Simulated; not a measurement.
# Pt4As8, a composed functional: a self-consistent calculation at fixed positions

Program: an electronic-structure code (development build), plane waves with its own PAW datasets. The cell is a known structure type with other elements put in, at an estimated volume. It was generated, and needn't be a real material.

## Input

Lengths are in Å, energies in eV and positions fractional. Keys for the starting density, mixing and convergence are left out.

```yaml
crystal:
  lattice:
    - [5.900239, 0.0, 0.0]
    - [0.0, 5.900239, 0.0]
    - [0.0, 0.0, 5.900239]
  atoms:
    - { symbol: Pt, position: [0.0, 0.0, 0.0] }
    - { symbol: Pt, position: [0.5, 0.0, 0.5] }
    - { symbol: Pt, position: [0.5, 0.5, 0.0] }
    - { symbol: Pt, position: [0.0, 0.5, 0.5] }
    - { symbol: As, position: [0.384, 0.384, 0.384] }
    - { symbol: As, position: [0.116, 0.616, 0.884] }
    - { symbol: As, position: [0.884, 0.116, 0.616] }
    - { symbol: As, position: [0.616, 0.884, 0.116] }
    - { symbol: As, position: [0.616, 0.616, 0.616] }
    - { symbol: As, position: [0.884, 0.384, 0.116] }
    - { symbol: As, position: [0.116, 0.884, 0.384] }
    - { symbol: As, position: [0.384, 0.116, 0.884] }
kpoints:
  mp_grid: { grid: [3, 3, 3], shift: [0.5, 0.5, 0.5] }
magnetization:
  spin_polarized: false
scf:
  occupations: { method: cold, width: 0.2264 }
  lower_state_search: "off"
hamiltonian:
  pseudopotentials: { kind: paw }
  xc: { exchange: { b88: 0.71, pbe: 0.29 }, correlation: pbesol }
basis:
  ecutwfc: 420
```

## Result

- Free energy: -89233.0098 eV per cell, -7436.0841 eV per atom (its zero depends on the PAW datasets)
- Energy extrapolated to zero smearing: -89233.0098 eV per cell
- Valence electrons: 192
- k-points at the start of the run: 4
- Spin: not polarised

Electrons near each atom are the smooth valence density's integral over a sphere (radii in Å: Pt 1.40, As 1.40). The spheres may overlap, only waves up to 11 Å⁻¹ are summed, and the values aren't ionic charges.

| Atom | Electrons |
|---|---|
| Pt 1 | 17.36 |
| Pt 2 | 17.36 |
| Pt 3 | 17.36 |
| Pt 4 | 17.36 |
| As 5 | 14.40 |
| As 6 | 14.40 |
| As 7 | 14.40 |
| As 8 | 14.40 |
| As 9 | 14.40 |
| As 10 | 14.40 |
| As 11 | 14.40 |
| As 12 | 14.40 |

Long-wave Fourier components of the smooth valence density, as its integral over the cell times exp(-iG·r), in electrons:

| h k l | d, Å | Re | Im |
|---|---|---|---|
| 1 1 1 | 3.406 | 12.2 | 0.00 |
| 1 1 -1 | 3.406 | 12.2 | 0.00 |
| 1 -1 1 | 3.406 | 12.2 | 0.00 |
| 1 -1 -1 | 3.406 | 12.2 | 0.00 |
| 0 0 2 | 2.950 | 51.8 | 0.00 |
| 0 2 0 | 2.950 | 51.8 | 0.00 |
| 2 0 0 | 2.950 | 51.8 | 0.00 |
| 0 2 1 | 2.639 | 48.5 | 0.00 |
| 0 2 -1 | 2.639 | -48.5 | 0.00 |
| 1 0 2 | 2.639 | 48.5 | 0.00 |
| 1 0 -2 | 2.639 | -48.5 | 0.00 |
| 2 1 0 | 2.639 | 48.5 | 0.00 |
| 2 -1 0 | 2.639 | -48.5 | 0.00 |
| 1 1 2 | 2.409 | -33.7 | 0.00 |

This state isn't known to be the ground state.
